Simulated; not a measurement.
# Ti2, PBE: a self-consistent calculation at fixed positions

Program: an electronic-structure code (development build), plane waves with its own PAW datasets. The cell is disordered. It was generated, and needn't be a real material.

## Input

Lengths are in Å, energies in eV and positions fractional. Keys for the starting density, mixing and convergence are left out.

```yaml
crystal:
  lattice:
    - [3.566531, 0.317183, 0.135473]
    - [0.417218, 3.337876, -0.371648]
    - [-0.082486, 0.02544, 3.044922]
  atoms:
    - { symbol: Ti, position: [0.931269, 0.995492, 0.013798] }
    - { symbol: Ti, position: [0.361752, 0.363698, 0.553316] }
kpoints:
  mp_grid: { grid: [5, 6, 6], shift: [0.5, 0.5, 0.5] }
magnetization:
  spin_polarized: false
scf:
  occupations: { method: fermi_dirac }
  lower_state_search: "off"
hamiltonian:
  pseudopotentials: { kind: paw }
  xc: pbe
basis:
  ecutwfc: 420
```

## Result

- Free energy: -4998.5003 eV per cell, -2499.2501 eV per atom (its zero depends on the PAW datasets)
- Energy extrapolated to zero smearing: -4998.4379 eV per cell
- Valence electrons: 24
- k-points at the start of the run: 90
- Spin: not polarised

Electrons near each atom are the smooth valence density's integral over a sphere (radii in Å: Ti 1.40). The spheres may overlap, only waves up to 11 Å⁻¹ are summed, and the values aren't ionic charges.

| Atom | Electrons |
|---|---|
| Ti 1 | 11.01 |
| Ti 2 | 11.01 |

Long-wave Fourier components of the smooth valence density, as its integral over the cell times exp(-iG·r), in electrons:

| h k l | d, Å | Re | Im |
|---|---|---|---|
| 1 0 0 | 3.504 | 2.17 | -2.85 |
| 0 1 0 | 3.292 | 2.72 | -5.74 |
| 0 0 1 | 3.028 | 0.38 | 1.78 |
| 1 1 0 | 2.696 | 4.92 | 9.49 |
| 0 1 -1 | 2.361 | 7.93 | 6.07 |
| 1 0 1 | 2.331 | 10.3 | 4.86 |
| 1 0 -1 | 2.253 | 6.77 | 7.88 |
| 1 -1 0 | 2.183 | 10.3 | 2.17 |
| 0 1 1 | 2.116 | 9.64 | 2.27 |
| 1 1 -1 | 2.080 | 6.63 | -1.82 |
| 1 1 1 | 1.953 | 3.46 | -2.85 |
| 1 -1 1 | 1.855 | 0.01 | 2.73 |
| 2 0 0 | 1.752 | 1.95 | 7.02 |
| 2 1 0 | 1.701 | 5.74 | 1.00 |

This state isn't known to be the ground state.
